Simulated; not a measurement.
# Na2As4In2K4, PBE with spin-orbit coupling: a self-consistent calculation at fixed positions

Program: an electronic-structure code (development build), plane waves with its own PAW datasets. The cell matches entry 8104488 of the Crystallography Open Database, at 1.038 times its volume per atom.

## Input

Lengths are in Å, energies in eV and positions fractional. Keys for the starting density, mixing and convergence are left out.

```yaml
crystal:
  lattice:
    - [0.0, 0.0, 6.867917]
    - [6.855766, 0.0, 0.0]
    - [3.427883, 7.73981, -3.433958]
  atoms:
    - { symbol: Na, position: [0.25, 0.0, 0.0] }
    - { symbol: Na, position: [0.75, 0.0, 0.0] }
    - { symbol: As, position: [0.60102, 0.61508, 0.20204] }
    - { symbol: As, position: [0.39898, 0.38492, 0.79796] }
    - { symbol: As, position: [0.89898, 0.81712, 0.79796] }
    - { symbol: As, position: [0.10102, 0.18288, 0.20204] }
    - { symbol: In, position: [0.75, 0.5, 0.0] }
    - { symbol: In, position: [0.25, 0.5, 0.0] }
    - { symbol: K, position: [0.8239, 0.41513, 0.6478] }
    - { symbol: K, position: [0.1761, 0.58487, 0.3522] }
    - { symbol: K, position: [0.6761, 0.06293, 0.3522] }
    - { symbol: K, position: [0.3239, 0.93707, 0.6478] }
kpoints:
  mp_grid: { grid: [3, 3, 3], shift: [0.0, 0.0, 0.5] }
magnetization:
  noncollinear: true
  spin_orbit: true
scf:
  occupations: { method: fermi_dirac }
hamiltonian:
  pseudopotentials: { kind: paw_fr }
  xc: pbe
basis:
  ecutwfc: 420
```

## Result

- Free energy: -39754.6916 eV per cell, -3312.8910 eV per atom (its zero depends on the PAW datasets)
- Energy extrapolated to zero smearing: -39754.6900 eV per cell
- Valence electrons: 140
- k-points at the start of the run: 27 (the crystal's symmetry wasn't imposed)
- Spin: spinor wavefunctions, with every site's spin moment under 0.01 μB

Electrons near each atom are the smooth valence density's integral over a sphere (radii in Å: Na 1.40, As 1.40, In 1.40, K 1.40). The spheres may overlap, only waves up to 11 Å⁻¹ are summed, and the values aren't ionic charges.

| Atom | Electrons |
|---|---|
| Na 1 | 8.32 |
| Na 2 | 8.32 |
| As 3 | 13.99 |
| As 4 | 13.99 |
| As 5 | 13.99 |
| As 6 | 13.99 |
| In 7 | 11.44 |
| In 8 | 11.44 |
| K 9 | 7.83 |
| K 10 | 7.83 |
| K 11 | 7.83 |
| K 12 | 7.83 |

Long-wave Fourier components of the smooth valence density, as its integral over the cell times exp(-iG·r), in electrons:

| h k l | d, Å | Re | Im |
|---|---|---|---|
| 0 0 1 | 7.740 | 38.1 | 0.00 |
| 0 1 0 | 6.269 | -14.5 | 0.00 |
| 0 1 1 | 6.269 | -14.5 | 0.00 |
| 0 1 -1 | 4.123 | -2.08 | 0.00 |
| 0 1 2 | 4.123 | -2.08 | 0.00 |
| 1 1 1 | 4.111 | -24.9 | 0.00 |
| 1 -1 0 | 4.111 | 24.9 | 0.00 |
| 1 1 -1 | 4.111 | 24.9 | 0.00 |
| 1 -1 -2 | 4.111 | -24.9 | 0.00 |
| 0 0 2 | 3.870 | -12.9 | 0.00 |
| 2 0 -1 | 3.434 | 35.9 | 0.00 |
| 0 2 1 | 3.428 | -31.4 | 0.00 |
| 2 0 0 | 3.139 | -29.6 | 0.00 |
| 2 0 -2 | 3.139 | -29.6 | 0.00 |

This state isn't known to be the ground state.
